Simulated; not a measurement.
# Cs2Cl2F8, PBE: a self-consistent calculation at fixed positions

Program: an electronic-structure code (development build), plane waves with its own PAW datasets. The cell is a known structure type with other elements put in, at an estimated volume. It was generated, and needn't be a real material.

## Input

Lengths are in Å, energies in eV and positions fractional. Keys for the starting density, mixing and convergence are left out.

```yaml
crystal:
  lattice:
    - [0.0, 6.663785, 0.0]
    - [5.405921, 0.0, 0.0]
    - [2.70296, 3.331892, -6.015565]
  atoms:
    - { symbol: Cs, position: [0.21714, 0.21714, 0.56572] }
    - { symbol: Cs, position: [0.78286, 0.78286, 0.43428] }
    - { symbol: Cl, position: [0.5, 0.0, 0.0] }
    - { symbol: Cl, position: [0.0, 0.5, 0.0] }
    - { symbol: F, position: [0.34482, 0.84482, 0.31036] }
    - { symbol: F, position: [0.65518, 0.15518, 0.68964] }
    - { symbol: F, position: [0.30439, 0.611, 0.778] }
    - { symbol: F, position: [0.91761, 0.611, 0.778] }
    - { symbol: F, position: [0.69561, 0.389, 0.222] }
    - { symbol: F, position: [0.08239, 0.389, 0.222] }
    - { symbol: F, position: [0.7777, 0.0, 0.0] }
    - { symbol: F, position: [0.2223, 0.0, 0.0] }
kpoints:
  mp_grid: { grid: [3, 4, 3], shift: [0.0, 0.5, 0.0] }
magnetization:
  spin_polarized: false
scf:
  occupations: { method: gaussian, width: 0.0166 }
  lower_state_search: "off"
hamiltonian:
  pseudopotentials: { kind: paw }
  xc: pbe
basis:
  ecutwfc: 420
```

## Result

- Free energy: -19962.5047 eV per cell, -1663.5421 eV per atom (its zero depends on the PAW datasets)
- Energy extrapolated to zero smearing: -19962.5047 eV per cell
- Valence electrons: 88
- k-points at the start of the run: 12
- Spin: not polarised

Electrons near each atom are the smooth valence density's integral over a sphere (radii in Å: Cs 1.40, Cl 1.28, F 0.96). The spheres may overlap, only waves up to 11 Å⁻¹ are summed, and the values aren't ionic charges.

| Atom | Electrons |
|---|---|
| Cs 1 | 6.70 |
| Cs 2 | 6.70 |
| Cl 3 | 6.37 |
| Cl 4 | 6.39 |
| F 5 | 6.63 |
| F 6 | 6.63 |
| F 7 | 6.63 |
| F 8 | 6.63 |
| F 9 | 6.63 |
| F 10 | 6.63 |
| F 11 | 6.64 |
| F 12 | 6.64 |

Long-wave Fourier components of the smooth valence density, as its integral over the cell times exp(-iG·r), in electrons:

| h k l | d, Å | Re | Im |
|---|---|---|---|
| 0 0 1 | 6.016 | 12.2 | 0.00 |
| 1 0 0 | 5.829 | 4.55 | 0.00 |
| 1 0 1 | 5.829 | 4.55 | 0.00 |
| 0 1 0 | 4.931 | 2.70 | 0.00 |
| 0 1 1 | 4.931 | 2.70 | 0.00 |
| 1 1 1 | 4.198 | -17.9 | 0.00 |
| 1 -1 0 | 4.198 | -17.9 | 0.00 |
| 1 1 2 | 3.443 | -9.57 | 0.00 |
| 1 1 0 | 3.443 | -9.57 | 0.00 |
| 1 -1 1 | 3.443 | -9.57 | 0.00 |
| 1 -1 -1 | 3.443 | -9.57 | 0.00 |
| 1 0 2 | 3.436 | 4.82 | 0.00 |
| 1 0 -1 | 3.436 | 4.82 | 0.00 |
| 2 0 1 | 3.332 | -2.03 | 0.00 |

This state isn't known to be the ground state.
